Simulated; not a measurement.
# Ni4Dy4Sn4, PBE: a self-consistent calculation at fixed positions

Program: an electronic-structure code (development build), plane waves with its own PAW datasets. The cell is a slab in vacuum. It was generated, and needn't be a real material.

## Input

Lengths are in Å, energies in eV and positions fractional. Keys for the starting density, mixing and convergence are left out.

```yaml
crystal:
  lattice:
    - [6.851587, 0.0, 0.0]
    - [0.111756, -7.434824, 0.0]
    - [0.0, 0.0, 16.304383]
  atoms:
    - { symbol: Ni, position: [0.220456, 0.078494, 0.070771] }
    - { symbol: Ni, position: [0.294632, 0.600524, 0.19313] }
    - { symbol: Ni, position: [0.708373, 0.403118, 0.067019] }
    - { symbol: Ni, position: [0.788856, 0.914453, 0.203243] }
    - { symbol: Dy, position: [0.995339, 0.69152, 0.060214] }
    - { symbol: Dy, position: [0.510827, 0.203053, 0.194991] }
    - { symbol: Dy, position: [0.503044, 0.779211, 0.069324] }
    - { symbol: Dy, position: [0.992579, 0.308866, 0.192361] }
    - { symbol: Sn, position: [0.296999, 0.418768, 0.061093] }
    - { symbol: Sn, position: [0.207095, 0.909009, 0.196853] }
    - { symbol: Sn, position: [0.790586, 0.098225, 0.076011] }
    - { symbol: Sn, position: [0.677262, 0.591635, 0.195053] }
kpoints:
  mp_grid: { grid: [3, 3, 1], shift: [0.5, 0.0, 0.0] }
magnetization:
  spin_polarized: false
scf:
  occupations: { method: fermi_dirac }
  lower_state_search: "off"
hamiltonian:
  pseudopotentials: { kind: paw }
  xc: pbe
basis:
  ecutwfc: 420
```

## Result

- Free energy: -89861.1811 eV per cell, -7488.4318 eV per atom (its zero depends on the PAW datasets)
- Energy extrapolated to zero smearing: -89859.5908 eV per cell
- Valence electrons: 208
- k-points at the start of the run: 5
- Spin: not polarised

Electrons near each atom are the smooth valence density's integral over a sphere (radii in Å: Ni 1.38, Dy 1.40, Sn 1.40). The spheres may overlap, only waves up to 11 Å⁻¹ are summed, and the values aren't ionic charges.

| Atom | Electrons |
|---|---|
| Ni 1 | 17.55 |
| Ni 2 | 17.71 |
| Ni 3 | 17.72 |
| Ni 4 | 17.53 |
| Dy 5 | 17.96 |
| Dy 6 | 18.01 |
| Dy 7 | 18.06 |
| Dy 8 | 17.99 |
| Sn 9 | 12.45 |
| Sn 10 | 12.48 |
| Sn 11 | 12.55 |
| Sn 12 | 12.53 |

Long-wave Fourier components of the smooth valence density, as its integral over the cell times exp(-iG·r), in electrons:

| h k l | d, Å | Re | Im |
|---|---|---|---|
| 0 0 1 | 16.304 | 127 | -138 |
| 0 0 2 | 8.152 | -11.1 | -134 |
| 0 1 0 | 7.435 | -3.27 | 1.68 |
| 1 0 0 | 6.851 | -4.53 | 2.12 |
| 0 1 1 | 6.765 | -4.93 | 1.48 |
| 0 1 -1 | 6.765 | -4.05 | 2.23 |
| 1 0 1 | 6.316 | 0.23 | 3.79 |
| 1 0 -1 | 6.316 | -4.81 | -3.86 |
| 0 1 2 | 5.493 | -6.00 | 4.84 |
| 0 1 -2 | 5.493 | -4.49 | 1.05 |
| 0 0 3 | 5.435 | -50.1 | -38.8 |
| 1 0 2 | 5.245 | 2.53 | 1.13 |
| 1 0 -2 | 5.245 | 0.91 | -6.38 |
| 1 1 0 | 5.076 | 10.5 | -1.46 |

This state isn't known to be the ground state.
